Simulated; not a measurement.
# AuCrS2, PBE0: a self-consistent calculation at fixed positions

Program: an electronic-structure code (development build), plane waves with its own PAW datasets. The cell matches entry 1510099 of the Crystallography Open Database, at 0.978 times its volume per atom.

## Input

Lengths are in Å, energies in eV and positions fractional. Keys for the starting density, mixing and convergence are left out.

```yaml
crystal:
  lattice:
    - [1.727997, 2.992978, 0.0]
    - [-1.727997, 2.992978, 0.0]
    - [-1.727997, 0.997656, 7.100283]
  atoms:
    - { symbol: Au, position: [0.8327, 0.3346, 0.4982], spin: 0.0 }
    - { symbol: Cr, position: [0.3333, 0.3334, 0.9999], spin: 3.0 }
    - { symbol: S, position: [0.9403, 0.1194, 0.821], spin: 0.0 }
    - { symbol: S, position: [0.7253, 0.5494, 0.176], spin: 0.0 }
kpoints:
  mp_grid: { grid: [6, 6, 3], shift: [0, 0, 0] }
magnetization:
  spin_polarized: true
scf:
  occupations: { method: fermi_dirac }
hamiltonian:
  pseudopotentials: { kind: paw }
  xc: pbe0
basis:
  ecutwfc: 420
```

## Result

- Free energy: -18334.7013 eV per cell, -4583.6753 eV per atom (its zero depends on the PAW datasets)
- Energy extrapolated to zero smearing: -18334.7013 eV per cell
- Valence electrons: 45
- k-points at the start of the run: 34
- Spin: collinear
- Total spin moment of the cell: about 3.0 μB

Electrons near each atom are the smooth valence density's integral over a sphere (radii in Å: Au 1.40, Cr 1.40, S 1.32). The spheres may overlap, only waves up to 11 Å⁻¹ are summed, and the values aren't ionic charges. The spin moments are the program's own, from other spheres that don't overlap.

| Atom | Electrons | Spin moment, μB |
|---|---|---|
| Au 1 | 17.93 | -0.01 |
| Cr 2 | 13.58 | 2.75 |
| S 3 | 5.63 | -0.06 |
| S 4 | 5.65 | -0.06 |

Long-wave Fourier components of the smooth valence density, as its integral over the cell times exp(-iG·r), in electrons:

| h k l | d, Å | Re | Im |
|---|---|---|---|
| 0 0 1 | 7.100 | 0.07 | -0.14 |
| 0 0 2 | 3.550 | 19.6 | 0.24 |
| 0 1 1 | 2.964 | 3.11 | 5.49 |
| 1 0 0 | 2.964 | 3.10 | 5.49 |
| 1 1 0 | 2.964 | 3.10 | -5.49 |
| 0 1 0 | 2.881 | -10.8 | -18.5 |
| 1 0 -1 | 2.881 | -10.8 | -18.5 |
| 1 1 1 | 2.881 | -10.8 | 18.5 |
| 1 0 1 | 2.609 | -7.42 | -13.1 |
| 1 1 -1 | 2.609 | -7.42 | 13.1 |
| 0 1 2 | 2.609 | -7.42 | -13.1 |
| 0 1 -1 | 2.449 | -0.79 | -1.61 |
| 1 0 -2 | 2.449 | -0.79 | -1.61 |
| 1 1 2 | 2.449 | -0.79 | 1.61 |

This state isn't known to be the ground state. A hybrid can settle in a wrong state on a partly filled d or f shell, so these values are doubtful.
